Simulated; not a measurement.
# Ga4Sr4Sn4, a composed functional: a self-consistent calculation at fixed positions

Program: an electronic-structure code (development build), plane waves with its own PAW datasets. The cell is strained, with displaced atoms. It was generated, and needn't be a real material.

## Input

Lengths are in Å, energies in eV and positions fractional. Keys for the starting density, mixing and convergence are left out.

```yaml
crystal:
  lattice:
    - [4.597024, 0.087685, 0.083652]
    - [-2.222574, 3.93148, -0.054164]
    - [0.342988, -0.058415, 18.052017]
  atoms:
    - { symbol: Ga, position: [0.311111, 0.640143, 0.166487] }
    - { symbol: Ga, position: [0.620974, 0.311111, 0.649219] }
    - { symbol: Ga, position: [0.33046, 0.646912, 0.331606] }
    - { symbol: Ga, position: [0.664454, 0.307328, 0.838016] }
    - { symbol: Sr, position: [0.99547, 0.936082, 0.009633] }
    - { symbol: Sr, position: [0.987558, 0.950102, 0.517782] }
    - { symbol: Sn, position: [0.326803, 0.688163, 0.622301] }
    - { symbol: Sn, position: [0.697251, 0.312988, 0.114614] }
    - { symbol: Sn, position: [0.429458, 0.700778, 0.882345] }
    - { symbol: Sn, position: [0.679111, 0.401952, 0.380262] }
    - { symbol: Sr, position: [0.999612, 0.045155, 0.253665] }
    - { symbol: Sr, position: [0.960382, 0.923791, 0.73774] }
kpoints:
  mp_grid: { grid: [5, 5, 1], shift: [0.0, 0.5, 0.0] }
magnetization:
  spin_polarized: false
scf:
  occupations: { method: fermi_dirac }
  lower_state_search: "off"
hamiltonian:
  pseudopotentials: { kind: paw }
  xc: { exchange: r2scan, correlation: pbesol }
basis:
  ecutwfc: 500
```

## Result

- Free energy: -53625.4059 eV per cell, -4468.7838 eV per atom (its zero depends on the PAW datasets)
- Energy extrapolated to zero smearing: -53625.3735 eV per cell
- Valence electrons: 148
- k-points at the start of the run: 13
- Spin: not polarised

Electrons near each atom are the smooth valence density's integral over a sphere (radii in Å: Ga 1.40, Sr 1.40, Sn 1.40). The spheres may overlap, only waves up to 11 Å⁻¹ are summed, and the values aren't ionic charges.

| Atom | Electrons |
|---|---|
| Ga 1 | 12.01 |
| Ga 2 | 12.12 |
| Ga 3 | 12.08 |
| Ga 4 | 12.03 |
| Sr 5 | 8.02 |
| Sr 6 | 8.03 |
| Sn 7 | 12.51 |
| Sn 8 | 12.37 |
| Sn 9 | 12.40 |
| Sn 10 | 12.36 |
| Sr 11 | 8.16 |
| Sr 12 | 8.14 |

Long-wave Fourier components of the smooth valence density, as its integral over the cell times exp(-iG·r), in electrons:

| h k l | d, Å | Re | Im |
|---|---|---|---|
| 0 0 1 | 18.042 | -1.07 | -0.20 |
| 0 0 2 | 9.021 | -17.9 | -4.84 |
| 0 0 3 | 6.014 | 3.80 | 5.68 |
| 0 0 4 | 4.511 | -42.4 | -5.93 |
| 1 0 0 | 4.044 | -19.3 | 5.03 |
| 0 1 0 | 3.973 | -17.1 | 6.13 |
| 1 0 1 | 3.970 | -10.6 | -3.48 |
| 1 0 -1 | 3.921 | 8.59 | 10.3 |
| 1 -1 0 | 3.912 | -13.5 | -1.35 |
| 0 1 -1 | 3.886 | 0.30 | -9.59 |
| 0 1 1 | 3.874 | 5.65 | 6.57 |
| 1 -1 1 | 3.851 | 7.66 | 5.07 |
| 1 -1 -1 | 3.795 | -13.8 | 4.22 |
| 1 0 2 | 3.731 | 1.77 | -2.75 |

This state isn't known to be the ground state.
